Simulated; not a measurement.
# Cu2Eu2Pb4, a composed functional: a self-consistent calculation at fixed positions

Program: an electronic-structure code (development build), plane waves with its own PAW datasets. The cell is disordered. It was generated, and needn't be a real material.

## Input

Lengths are in Å, energies in eV and positions fractional. Keys for the starting density, mixing and convergence are left out.

```yaml
crystal:
  lattice:
    - [6.008097, -0.099292, -0.443443]
    - [-0.55242, 5.69476, -0.933478]
    - [0.071261, 0.258781, 6.163708]
  atoms:
    - { symbol: Cu, position: [0.811358, 0.831779, 0.146856] }
    - { symbol: Cu, position: [0.921279, 0.38987, 0.061503] }
    - { symbol: Eu, position: [0.380503, 0.717832, 0.409233] }
    - { symbol: Eu, position: [0.876197, 0.498407, 0.581193] }
    - { symbol: Pb, position: [0.751068, 0.008825, 0.749915] }
    - { symbol: Pb, position: [0.490408, 0.20883, 0.257901] }
    - { symbol: Pb, position: [0.211955, 0.993949, 0.883591] }
    - { symbol: Pb, position: [0.462892, 0.536925, 0.876427] }
kpoints:
  mp_grid: { grid: [3, 3, 3], shift: [0.0, 0.5, 0.5] }
magnetization:
  spin_polarized: false
scf:
  occupations: { method: fermi_dirac, width: 0.0916 }
  lower_state_search: "off"
hamiltonian:
  pseudopotentials: { kind: paw }
  xc:
    exchange: { pbe: { weight: 1.0, kappa: 0.521, mu: 0.1198 } }
    correlation: { pbe: { weight: 1.0, beta: 0.074 } }
basis:
  ecutwfc: 420
```

## Result

- Free energy: -77312.1729 eV per cell, -9664.0216 eV per atom (its zero depends on the PAW datasets)
- Energy extrapolated to zero smearing: -77311.3891 eV per cell
- Valence electrons: 128
- k-points at the start of the run: 14
- Spin: not polarised

Electrons near each atom are the smooth valence density's integral over a sphere (radii in Å: Cu 1.40, Eu 1.40, Pb 1.40). The spheres may overlap, only waves up to 11 Å⁻¹ are summed, and the values aren't ionic charges.

| Atom | Electrons |
|---|---|
| Cu 1 | 18.22 |
| Cu 2 | 18.23 |
| Eu 3 | 14.80 |
| Eu 4 | 14.78 |
| Pb 5 | 12.17 |
| Pb 6 | 12.13 |
| Pb 7 | 12.12 |
| Pb 8 | 12.08 |

Long-wave Fourier components of the smooth valence density, as its integral over the cell times exp(-iG·r), in electrons:

| h k l | d, Å | Re | Im |
|---|---|---|---|
| 0 0 1 | 6.107 | 19.0 | -5.40 |
| 1 0 0 | 5.978 | 1.64 | 22.0 |
| 0 1 0 | 5.721 | -7.05 | 9.07 |
| 0 1 -1 | 4.470 | 3.46 | -9.91 |
| 1 0 -1 | 4.443 | 8.82 | 3.35 |
| 1 -1 0 | 4.376 | -6.67 | 2.16 |
| 1 0 1 | 4.119 | 16.4 | 10.5 |
| 0 1 1 | 3.932 | 9.05 | -7.57 |
| 1 1 0 | 3.927 | -5.10 | -8.16 |
| 1 -1 1 | 3.631 | 11.1 | 0.29 |
| 1 1 -1 | 3.531 | -13.7 | -12.9 |
| 1 -1 -1 | 3.488 | 16.2 | -0.81 |
| 1 1 1 | 3.114 | 4.78 | 10.8 |
| 0 0 2 | 3.053 | 1.34 | -8.01 |

This state isn't known to be the ground state.
